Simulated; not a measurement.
# Mg8Eu4, PBE: a self-consistent calculation at fixed positions

Program: an electronic-structure code (development build), plane waves with its own PAW datasets. The cell is strained, with displaced atoms. It was generated, and needn't be a real material.

## Input

Lengths are in Å, energies in eV and positions fractional. Keys for the starting density, mixing and convergence are left out.

```yaml
crystal:
  lattice:
    - [3.25625, 5.642597, -0.017961]
    - [-3.246657, 5.637058, -0.055462]
    - [0.060601, -0.068502, 10.346431]
  atoms:
    - { symbol: Mg, position: [0.823042, 0.843793, 0.224364] }
    - { symbol: Mg, position: [0.194381, 0.631178, 0.747011] }
    - { symbol: Mg, position: [0.265111, 0.870607, 0.262648] }
    - { symbol: Mg, position: [0.176125, 0.189004, 0.759287] }
    - { symbol: Mg, position: [0.822669, 0.319777, 0.270204] }
    - { symbol: Mg, position: [0.649642, 0.183392, 0.740935] }
    - { symbol: Eu, position: [0.355176, 0.318734, 0.03119] }
    - { symbol: Eu, position: [0.676062, 0.674057, 0.545844] }
    - { symbol: Eu, position: [0.381853, 0.294914, 0.430974] }
    - { symbol: Eu, position: [0.661967, 0.665671, 0.943161] }
    - { symbol: Mg, position: [0.988268, 0.010784, 0.989678] }
    - { symbol: Mg, position: [0.007222, 0.970319, 0.499998] }
kpoints:
  mp_grid: { grid: [3, 3, 2], shift: [0.5, 0.0, 0.5] }
magnetization:
  spin_polarized: false
scf:
  occupations: { method: fermi_dirac }
  lower_state_search: "off"
hamiltonian:
  pseudopotentials: { kind: paw }
  xc: pbe
basis:
  ecutwfc: 420
```

## Result

- Free energy: -50429.6171 eV per cell, -4202.4681 eV per atom (its zero depends on the PAW datasets)
- Energy extrapolated to zero smearing: -50427.7269 eV per cell
- Valence electrons: 148
- k-points at the start of the run: 9
- Spin: not polarised

Electrons near each atom are the smooth valence density's integral over a sphere (radii in Å: Mg 1.40, Eu 1.40). The spheres may overlap, only waves up to 11 Å⁻¹ are summed, and the values aren't ionic charges.

| Atom | Electrons |
|---|---|
| Mg 1 | 8.83 |
| Mg 2 | 8.84 |
| Mg 3 | 8.84 |
| Mg 4 | 8.84 |
| Mg 5 | 8.84 |
| Mg 6 | 8.84 |
| Eu 7 | 14.67 |
| Eu 8 | 14.65 |
| Eu 9 | 14.66 |
| Eu 10 | 14.66 |
| Mg 11 | 8.82 |
| Mg 12 | 8.84 |

Long-wave Fourier components of the smooth valence density, as its integral over the cell times exp(-iG·r), in electrons:

| h k l | d, Å | Re | Im |
|---|---|---|---|
| 0 0 1 | 10.345 | 0.20 | 1.13 |
| 1 1 0 | 5.639 | -0.30 | 5.63 |
| 1 0 0 | 5.638 | -6.15 | 2.16 |
| 0 1 0 | 5.629 | 2.43 | -4.65 |
| 0 0 2 | 5.173 | 9.16 | 8.34 |
| 0 1 -1 | 4.979 | -1.54 | 5.50 |
| 1 1 -1 | 4.979 | -1.50 | 4.92 |
| 1 0 1 | 4.958 | 2.99 | -4.53 |
| 1 0 -1 | 4.943 | -1.63 | 1.16 |
| 1 1 1 | 4.924 | -1.33 | -3.83 |
| 0 1 1 | 4.910 | -1.59 | -8.51 |
| 0 1 -2 | 3.841 | -13.7 | 5.60 |
| 1 1 -2 | 3.837 | -14.8 | -2.20 |
| 1 0 2 | 3.818 | -8.23 | 1.64 |

This state isn't known to be the ground state.
